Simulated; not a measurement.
# Pb3Fe, PBE: a self-consistent calculation at fixed positions

Program: an electronic-structure code (development build), plane waves with its own PAW datasets. The cell is a known structure type with other elements put in, then strained and with its atoms displaced. It was generated, and needn't be a real material.

## Input

Lengths are in Å, energies in eV and positions fractional. Keys for the starting density, mixing and convergence are left out.

```yaml
crystal:
  lattice:
    - [4.452733, -0.024109, 0.026105]
    - [-0.024109, 4.542524, -0.010208]
    - [0.026105, -0.010208, 4.364428]
  atoms:
    - { symbol: Pb, position: [0.981225, 0.495333, 0.507676] }
    - { symbol: Pb, position: [0.481027, 0.981332, 0.506444] }
    - { symbol: Pb, position: [0.468288, 0.527542, 0.963815] }
    - { symbol: Fe, position: [0.015001, 0.989982, 0.017493] }
kpoints:
  mp_grid: { grid: [4, 4, 4], shift: [0.0, 0.5, 0.5] }
magnetization:
  spin_polarized: false
scf:
  occupations: { method: fermi_dirac }
  lower_state_search: "off"
hamiltonian:
  pseudopotentials: { kind: paw }
  xc: pbe
basis:
  ecutwfc: 420
```

## Result

- Free energy: -40195.9259 eV per cell, -10048.9815 eV per atom (its zero depends on the PAW datasets)
- Energy extrapolated to zero smearing: -40195.8154 eV per cell
- Valence electrons: 58
- k-points at the start of the run: 32
- Spin: not polarised

Electrons near each atom are the smooth valence density's integral over a sphere (radii in Å: Pb 1.40, Fe 1.40). The spheres may overlap, only waves up to 11 Å⁻¹ are summed, and the values aren't ionic charges.

| Atom | Electrons |
|---|---|
| Pb 1 | 12.15 |
| Pb 2 | 12.15 |
| Pb 3 | 12.18 |
| Fe 4 | 15.25 |

Long-wave Fourier components of the smooth valence density, as its integral over the cell times exp(-iG·r), in electrons:

| h k l | d, Å | Re | Im |
|---|---|---|---|
| 0 1 0 | 4.542 | 3.41 | 3.55 |
| 1 0 0 | 4.452 | 3.53 | -3.33 |
| 0 0 1 | 4.364 | 3.11 | 1.67 |
| 1 -1 0 | 3.197 | 3.22 | 0.26 |
| 1 1 0 | 3.163 | 4.20 | -3.18 |
| 0 1 -1 | 3.154 | 4.41 | 4.48 |
| 0 1 1 | 3.140 | 3.92 | -1.72 |
| 1 0 1 | 3.135 | 4.34 | -5.59 |
| 1 0 -1 | 3.098 | 3.92 | 0.32 |
| 1 -1 1 | 2.593 | 27.9 | 0.76 |
| 1 1 1 | 2.567 | 28.6 | 1.92 |
| 1 -1 -1 | 2.565 | 28.9 | 1.47 |
| 1 1 -1 | 2.555 | 28.4 | 2.46 |
| 0 2 0 | 2.271 | 24.6 | 0.96 |

This state isn't known to be the ground state.
